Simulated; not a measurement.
# K2Al2Si2O8, r2SCAN: a self-consistent calculation at fixed positions

Program: an electronic-structure code (development build), plane waves with its own PAW datasets. The cell is strained, with displaced atoms. It was generated, and needn't be a real material.

## Input

Lengths are in Å, energies in eV and positions fractional. Keys for the starting density, mixing and convergence are left out.

```yaml
crystal:
  lattice:
    - [5.184969, 0.027321, -0.034449]
    - [-2.568824, 4.409795, 0.04904]
    - [-0.058092, 0.061951, 8.646833]
  atoms:
    - { symbol: K, position: [0.979129, 0.97467, 0.238228] }
    - { symbol: K, position: [0.997799, 0.985349, 0.752892] }
    - { symbol: Al, position: [0.323842, 0.653352, 0.057382] }
    - { symbol: Al, position: [0.678941, 0.344568, 0.56207] }
    - { symbol: Si, position: [0.325357, 0.711303, 0.444741] }
    - { symbol: Si, position: [0.627935, 0.32058, 0.936734] }
    - { symbol: O, position: [0.306445, 0.66265, 0.251829] }
    - { symbol: O, position: [0.68444, 0.379606, 0.74013] }
    - { symbol: O, position: [0.617856, 0.019246, 0.999779] }
    - { symbol: O, position: [0.579287, 0.592395, 0.490178] }
    - { symbol: O, position: [0.995064, 0.58764, 0.988202] }
    - { symbol: O, position: [0.380299, 0.993873, 0.495828] }
    - { symbol: O, position: [0.405258, 0.403019, 0.010953] }
    - { symbol: O, position: [0.031945, 0.416188, 0.510888] }
kpoints:
  mp_grid: { grid: [4, 4, 2], shift: [0.5, 0.5, 0.5] }
magnetization:
  spin_polarized: false
scf:
  occupations: { method: fermi_dirac }
  lower_state_search: "off"
hamiltonian:
  pseudopotentials: { kind: paw }
  xc: r2scan
basis:
  ecutwfc: 500
```

## Result

- Free energy: -10010.4015 eV per cell, -715.0287 eV per atom (its zero depends on the PAW datasets)
- Energy extrapolated to zero smearing: -10010.4015 eV per cell
- Valence electrons: 80
- k-points at the start of the run: 16
- Spin: not polarised

Electrons near each atom are the smooth valence density's integral over a sphere (radii in Å: K 1.40, Al 1.40, Si 1.40, O 0.95). The spheres may overlap, only waves up to 11 Å⁻¹ are summed, and the values aren't ionic charges.

| Atom | Electrons |
|---|---|
| K 1 | 7.83 |
| K 2 | 7.84 |
| Al 3 | 5.54 |
| Al 4 | 5.49 |
| Si 5 | 7.89 |
| Si 6 | 6.82 |
| O 7 | 5.94 |
| O 8 | 5.98 |
| O 9 | 5.94 |
| O 10 | 5.90 |
| O 11 | 5.91 |
| O 12 | 6.11 |
| O 13 | 6.05 |
| O 14 | 5.95 |

Long-wave Fourier components of the smooth valence density, as the integral over the cell of the density times exp(-iG·r), in electrons:

| h k l | d, Å | Re | Im |
|---|---|---|---|
| 0 0 1 | 8.646 | 0.21 | 0.10 |
| 1 0 0 | 4.494 | -0.60 | -0.91 |
| 1 -1 0 | 4.452 | -1.64 | -1.43 |
| 0 1 0 | 4.423 | -4.06 | 2.30 |
| 0 0 2 | 4.323 | 13.0 | -0.11 |
| 1 0 -1 | 3.994 | 11.6 | 2.45 |
| 1 -1 -1 | 3.989 | -10.5 | -1.45 |
| 1 0 1 | 3.980 | -10.0 | 4.57 |
| 0 1 1 | 3.961 | 10.9 | -3.76 |
| 1 -1 1 | 3.928 | 11.3 | -0.48 |
| 0 1 -1 | 3.915 | -9.38 | -0.97 |
| 1 -1 -2 | 3.131 | -12.9 | 2.83 |
| 1 0 -2 | 3.122 | -13.8 | -1.12 |
| 0 1 2 | 3.114 | -13.4 | -2.29 |

This state isn't known to be the ground state.
